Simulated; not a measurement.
# NaSb2As2, r2SCAN: a self-consistent calculation at fixed positions

Program: an electronic-structure code (development build), plane waves with its own PAW datasets. The cell is a known structure type with other elements put in, at an estimated volume. It was generated, and needn't be a real material.

## Input

Lengths are in Å, energies in eV and positions fractional. Keys for the starting density, mixing and convergence are left out.

```yaml
crystal:
  lattice:
    - [4.046049, 0.0, 0.0]
    - [-2.023024, 3.503983, 0.0]
    - [-2.023024, 1.167991, 9.285571]
  atoms:
    - { symbol: Na, position: [0.0, 0.0, 0.0] }
    - { symbol: Sb, position: [0.2103, 0.7897, 0.6309] }
    - { symbol: Sb, position: [0.7897, 0.2103, 0.3691] }
    - { symbol: As, position: [0.4074, 0.5926, 0.2222] }
    - { symbol: As, position: [0.5926, 0.4074, 0.7778] }
kpoints:
  mp_grid: { grid: [5, 5, 2], shift: [0.0, 0.0, 0.0] }
magnetization:
  spin_polarized: false
scf:
  occupations: { method: fermi_dirac }
  lower_state_search: "off"
hamiltonian:
  pseudopotentials: { kind: paw }
  xc: r2scan
basis:
  ecutwfc: 500
```

## Result

- Free energy: -24216.8377 eV per cell, -4843.3675 eV per atom (its zero depends on the PAW datasets)
- Energy extrapolated to zero smearing: -24216.8069 eV per cell
- Valence electrons: 69
- k-points at the start of the run: 18
- Spin: not polarised

Electrons near each atom are the smooth valence density's integral over a sphere (radii in Å: Na 1.40, Sb 1.40, As 1.40). The spheres may overlap, only waves up to 11 Å⁻¹ are summed, and the values aren't ionic charges.

| Atom | Electrons |
|---|---|
| Na 1 | 8.23 |
| Sb 2 | 13.04 |
| Sb 3 | 13.04 |
| As 4 | 14.04 |
| As 5 | 14.04 |

Long-wave Fourier components of the smooth valence density, as its integral over the cell times exp(-iG·r), in electrons:

| h k l | d, Å | Re | Im |
|---|---|---|---|
| 0 0 1 | 9.286 | -5.52 | 0.00 |
| 0 0 2 | 4.643 | -17.5 | 0.00 |
| 1 -1 -1 | 3.477 | -6.51 | 0.00 |
| 1 0 0 | 3.477 | -6.52 | 0.00 |
| 0 1 0 | 3.477 | -6.52 | 0.00 |
| 1 0 -1 | 3.398 | -1.53 | 0.00 |
| 1 -1 0 | 3.398 | -1.53 | 0.00 |
| 0 1 1 | 3.398 | -1.53 | 0.00 |
| 0 1 -1 | 3.130 | 2.42 | 0.00 |
| 1 -1 -2 | 3.130 | 2.42 | 0.00 |
| 1 0 1 | 3.130 | 2.42 | 0.00 |
| 0 0 3 | 3.095 | 10.5 | 0.00 |
| 0 1 2 | 2.966 | 42.7 | 0.00 |
| 1 0 -2 | 2.966 | 42.7 | 0.00 |

This state isn't known to be the ground state.
